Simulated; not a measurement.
# Mn2In4S8, r2SCAN: a self-consistent calculation at fixed positions

Program: an electronic-structure code (development build), plane waves with its own PAW datasets. The cell is strained, with displaced atoms. It was generated, and needn't be a real material.

## Input

Lengths are in Å, energies in eV and positions fractional. Keys for the starting density, mixing and convergence are left out.

```yaml
crystal:
  lattice:
    - [-0.038289, 5.207053, 5.392609]
    - [5.336901, -0.023251, 5.377572]
    - [5.324102, 5.179217, -0.010453]
  atoms:
    - { symbol: Mn, position: [0.989022, 0.010945, 0.990352] }
    - { symbol: Mn, position: [0.220055, 0.269627, 0.269097] }
    - { symbol: In, position: [0.634006, 0.650652, 0.619071] }
    - { symbol: In, position: [0.128927, 0.642865, 0.622011] }
    - { symbol: In, position: [0.625277, 0.646168, 0.097276] }
    - { symbol: In, position: [0.622028, 0.127731, 0.61183] }
    - { symbol: S, position: [0.391574, 0.367837, 0.368508] }
    - { symbol: S, position: [0.403619, 0.878496, 0.846042] }
    - { symbol: S, position: [0.387947, 0.36835, 0.873528] }
    - { symbol: S, position: [0.848798, 0.417443, 0.857326] }
    - { symbol: S, position: [0.835868, 0.396564, 0.371995] }
    - { symbol: S, position: [0.862993, 0.861815, 0.88091] }
    - { symbol: S, position: [0.371734, 0.880784, 0.411626] }
    - { symbol: S, position: [0.886033, 0.866827, 0.393207] }
kpoints:
  mp_grid: { grid: [3, 3, 3], shift: [0.0, 0.5, 0.5] }
magnetization:
  spin_polarized: false
scf:
  occupations: { method: fermi_dirac }
  lower_state_search: "off"
hamiltonian:
  pseudopotentials: { kind: paw }
  xc: r2scan
basis:
  ecutwfc: 500
```

## Result

- Free energy: -37505.5011 eV per cell, -2678.9644 eV per atom (its zero depends on the PAW datasets)
- Energy extrapolated to zero smearing: -37505.3430 eV per cell
- Valence electrons: 130
- k-points at the start of the run: 14
- Spin: not polarised

Electrons near each atom are the smooth valence density's integral over a sphere (radii in Å: Mn 1.40, In 1.40, S 1.32). The spheres may overlap, only waves up to 11 Å⁻¹ are summed, and the values aren't ionic charges.

| Atom | Electrons |
|---|---|
| Mn 1 | 14.08 |
| Mn 2 | 14.31 |
| In 3 | 11.63 |
| In 4 | 11.42 |
| In 5 | 11.52 |
| In 6 | 11.49 |
| S 7 | 5.41 |
| S 8 | 5.49 |
| S 9 | 5.30 |
| S 10 | 5.48 |
| S 11 | 5.41 |
| S 12 | 5.47 |
| S 13 | 5.39 |
| S 14 | 5.46 |

Long-wave Fourier components of the smooth valence density, as the integral over the cell of the density times exp(-iG·r), in electrons:

| h k l | d, Å | Re | Im |
|---|---|---|---|
| 1 0 0 | 6.166 | -2.32 | 5.95 |
| 0 1 0 | 6.144 | -1.83 | 5.61 |
| 0 0 1 | 6.123 | -5.42 | 5.35 |
| 1 1 1 | 6.107 | -0.37 | -3.37 |
| 1 1 0 | 5.390 | -3.45 | -0.46 |
| 0 1 1 | 5.349 | -5.88 | 3.21 |
| 1 0 1 | 5.205 | -1.12 | 0.65 |
| 1 0 -1 | 3.806 | 22.9 | 5.78 |
| 1 2 1 | 3.788 | 23.5 | -1.89 |
| 1 -1 0 | 3.748 | 22.9 | 2.15 |
| 2 1 1 | 3.746 | 23.4 | 5.45 |
| 0 1 -1 | 3.743 | 23.4 | -1.71 |
| 1 1 2 | 3.712 | 22.5 | -0.17 |
| 2 1 0 | 3.245 | 23.2 | 19.7 |

This state isn't known to be the ground state. Spin polarisation was switched off, and a magnetic state may lie much lower.
